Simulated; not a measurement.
# La3Fe3Ge9, PBE: a self-consistent calculation at fixed positions

Program: an electronic-structure code (development build), plane waves with its own PAW datasets. The cell is a slab in vacuum. It was generated, and needn't be a real material.

## Input

Lengths are in Å, energies in eV and positions fractional. Keys for the starting density, mixing and convergence are left out.

```yaml
crystal:
  lattice:
    - [4.305071, 0.0, 0.0]
    - [1.958243, -8.314169, 0.0]
    - [0.0, 0.0, 20.057389]
  atoms:
    - { symbol: La, position: [0.119879, 0.774118, 0.073572] }
    - { symbol: La, position: [0.315392, 0.350951, 0.197154] }
    - { symbol: La, position: [0.538415, 0.931524, 0.334544] }
    - { symbol: Fe, position: [0.779834, 0.446603, 0.070556] }
    - { symbol: Fe, position: [0.99999, 0.023428, 0.202343] }
    - { symbol: Fe, position: [0.212688, 0.614246, 0.332515] }
    - { symbol: Ge, position: [0.485036, 0.03901, 0.031924] }
    - { symbol: Ge, position: [0.702191, 0.6085, 0.161089] }
    - { symbol: Ge, position: [0.908104, 0.188375, 0.292561] }
    - { symbol: Ge, position: [0.301189, 0.369656, 0.033618] }
    - { symbol: Ge, position: [0.51781, 0.954839, 0.165159] }
    - { symbol: Ge, position: [0.7329, 0.526393, 0.300513] }
    - { symbol: Ge, position: [0.902523, 0.157873, 0.103866] }
    - { symbol: Ge, position: [0.118964, 0.746282, 0.230123] }
    - { symbol: Ge, position: [0.326139, 0.324561, 0.36092] }
kpoints:
  mp_grid: { grid: [4, 2, 1], shift: [0.5, 0.5, 0.0] }
magnetization:
  spin_polarized: false
scf:
  occupations: { method: fermi_dirac }
  lower_state_search: "off"
hamiltonian:
  pseudopotentials: { kind: paw }
  xc: pbe
basis:
  ecutwfc: 420
```

## Result

- Free energy: -70848.3983 eV per cell, -4723.2266 eV per atom (its zero depends on the PAW datasets)
- Energy extrapolated to zero smearing: -70848.1871 eV per cell
- Valence electrons: 207
- k-points at the start of the run: 4
- Spin: not polarised

Electrons near each atom are the smooth valence density's integral over a sphere (radii in Å: La 1.40, Fe 1.40, Ge 1.40). The spheres may overlap, only waves up to 11 Å⁻¹ are summed, and the values aren't ionic charges.

| Atom | Electrons |
|---|---|
| La 1 | 8.27 |
| La 2 | 8.26 |
| La 3 | 8.16 |
| Fe 4 | 15.83 |
| Fe 5 | 16.21 |
| Fe 6 | 15.79 |
| Ge 7 | 12.75 |
| Ge 8 | 13.08 |
| Ge 9 | 13.05 |
| Ge 10 | 12.93 |
| Ge 11 | 13.09 |
| Ge 12 | 12.99 |
| Ge 13 | 13.05 |
| Ge 14 | 13.08 |
| Ge 15 | 12.75 |

Long-wave Fourier components of the smooth valence density, as its integral over the cell times exp(-iG·r), in electrons:

| h k l | d, Å | Re | Im |
|---|---|---|---|
| 0 0 1 | 20.057 | 56.2 | -149 |
| 0 0 2 | 10.029 | -39.6 | -35.6 |
| 0 1 0 | 8.314 | -7.47 | -12.3 |
| 0 1 1 | 7.681 | 9.32 | -5.36 |
| 0 1 -1 | 7.681 | 9.37 | -13.8 |
| 0 0 3 | 6.686 | 26.2 | -15.3 |
| 0 1 2 | 6.401 | -3.22 | -37.4 |
| 0 1 -2 | 6.401 | -3.74 | -0.26 |
| 0 1 3 | 5.210 | -45.0 | -8.02 |
| 0 1 -3 | 5.210 | -8.76 | -27.2 |
| 0 0 4 | 5.014 | -7.84 | -43.7 |
| 0 1 4 | 4.294 | -10.8 | 30.7 |
| 0 1 -4 | 4.294 | 27.3 | -28.6 |
| 1 0 0 | 4.190 | 6.31 | -1.87 |

This state isn't known to be the ground state.
